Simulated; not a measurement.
# Sn4Zr2, r2SCAN: a self-consistent calculation at fixed positions

Program: an electronic-structure code (development build), plane waves with its own PAW datasets. The cell is a known structure type with other elements put in, at an estimated volume. It was generated, and needn't be a real material.

## Input

Lengths are in Å, energies in eV and positions fractional. Keys for the starting density, mixing and convergence are left out.

```yaml
crystal:
  lattice:
    - [0.0, 0.0, 5.567998]
    - [3.418699, -3.418699, 2.783999]
    - [3.418699, 3.418699, -2.783999]
  atoms:
    - { symbol: Sn, position: [0.6603, 0.5, 0.8206] }
    - { symbol: Sn, position: [0.1603, 0.1794, 0.5] }
    - { symbol: Sn, position: [0.3397, 0.5, 0.1794] }
    - { symbol: Sn, position: [0.8397, 0.8206, 0.5] }
    - { symbol: Zr, position: [0.25, 0.0, 0.0] }
    - { symbol: Zr, position: [0.75, 0.0, 0.0] }
kpoints:
  mp_grid: { grid: [4, 4, 4], shift: [0.0, 0.0, 0.0] }
magnetization:
  spin_polarized: false
scf:
  occupations: { method: cold, width: 0.0363 }
  lower_state_search: "off"
hamiltonian:
  pseudopotentials: { kind: paw }
  xc: r2scan
basis:
  ecutwfc: 500
```

## Result

- Free energy: -32544.9160 eV per cell, -5424.1527 eV per atom (its zero depends on the PAW datasets)
- Energy extrapolated to zero smearing: -32544.9154 eV per cell
- Valence electrons: 80
- k-points at the start of the run: 13
- Spin: not polarised

Electrons near each atom are the smooth valence density's integral over a sphere (radii in Å: Sn 1.40, Zr 1.40). The spheres may overlap, only waves up to 11 Å⁻¹ are summed, and the values aren't ionic charges.

| Atom | Electrons |
|---|---|
| Sn 1 | 12.39 |
| Sn 2 | 12.39 |
| Sn 3 | 12.39 |
| Sn 4 | 12.39 |
| Zr 5 | 10.38 |
| Zr 6 | 10.38 |

Long-wave Fourier components of the smooth valence density, as its integral over the cell times exp(-iG·r), in electrons:

| h k l | d, Å | Re | Im |
|---|---|---|---|
| 0 0 1 | 4.835 | 5.30 | 0.00 |
| 0 1 0 | 4.835 | 5.30 | 0.00 |
| 0 1 -1 | 3.419 | -1.83 | 0.00 |
| 0 1 1 | 3.419 | -1.83 | 0.00 |
| 2 1 -1 | 2.784 | 19.9 | 0.00 |
| 1 0 1 | 2.680 | -22.4 | 0.00 |
| 1 0 -2 | 2.680 | 22.4 | 0.00 |
| 1 1 1 | 2.680 | 22.4 | 0.00 |
| 1 1 -2 | 2.680 | -22.4 | 0.00 |
| 1 -1 0 | 2.680 | 22.4 | 0.00 |
| 1 2 0 | 2.680 | -22.4 | 0.00 |
| 1 2 -1 | 2.680 | 22.4 | 0.00 |
| 1 -1 -1 | 2.680 | -22.4 | 0.00 |
| 0 0 2 | 2.417 | 13.6 | 0.00 |

This state isn't known to be the ground state.
